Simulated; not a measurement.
# H4, a composed functional: a self-consistent calculation at fixed positions

Program: an electronic-structure code (development build), plane waves with its own PAW datasets. The cell is strained, with displaced atoms. It was generated, and needn't be a real material.

## Input

Lengths are in Å, energies in eV and positions fractional. Keys for the starting density, mixing and convergence are left out.

```yaml
crystal:
  lattice:
    - [-0.017027, 5.259837, 5.252091]
    - [7.849918, -2.588787, 2.559375]
    - [2.706614, 2.706722, -2.711363]
  atoms:
    - { symbol: H, position: [0.977048, 0.002089, 0.985189] }
    - { symbol: H, position: [0.994971, 0.53839, 0.553817] }
    - { symbol: H, position: [0.519328, 0.213564, 0.222965] }
    - { symbol: H, position: [0.521577, 0.757394, 0.819822] }
kpoints:
  mp_grid: { grid: [2, 2, 3], shift: [0, 0, 0] }
magnetization:
  spin_polarized: false
scf:
  occupations: { method: fermi_dirac }
hamiltonian:
  pseudopotentials: { kind: paw }
  xc: { exchange: pbe, correlation: pbe, exx: { coeff: 0.441 } }
basis:
  ecutwfc: 420
```

## Result

The hybrid ran on the mesh above. Its free energy and density were then corrected to a 3×2×4 mesh, by adding the change that a PBE run showed between the two meshes.

- Free energy: -47.4824 eV per cell, -11.8706 eV per atom (its zero depends on the PAW datasets)
- Valence electrons: 4
- k-points at the start of the run: 8
- Spin: not polarised

Electrons near each atom are the smooth valence density's integral over a sphere (radii in Å: H 0.66). The spheres may overlap, only waves up to 11 Å⁻¹ are summed, and the values aren't ionic charges.

| Atom | Electrons |
|---|---|
| H 1 | 0.38 |
| H 2 | 0.38 |
| H 3 | 0.38 |
| H 4 | 0.38 |

Long-wave Fourier components of the smooth valence density, as its integral over the cell times exp(-iG·r), in electrons:

| h k l | d, Å | Re | Im |
|---|---|---|---|
| 0 1 0 | 8.512 | 0.27 | 0.23 |
| 1 0 0 | 7.433 | 0.01 | 0.48 |
| 1 -1 0 | 5.612 | -0.19 | -0.03 |
| 1 1 0 | 5.586 | -0.23 | 0.29 |
| 0 0 1 | 4.614 | 0.47 | 0.26 |
| 0 1 1 | 4.402 | 0.01 | -0.33 |
| 0 2 0 | 4.256 | -0.01 | -0.63 |
| 1 0 -1 | 3.921 | -0.34 | -0.18 |
| 1 0 1 | 3.919 | -0.38 | 0.46 |
| 1 -1 -1 | 3.792 | 2.23 | 0.30 |
| 1 1 1 | 3.783 | 2.27 | -0.38 |
| 0 1 -1 | 3.782 | 2.47 | 0.27 |
| 2 0 0 | 3.716 | 2.35 | -0.10 |
| 1 -2 0 | 3.701 | 2.22 | 0.05 |

This state isn't known to be the ground state.
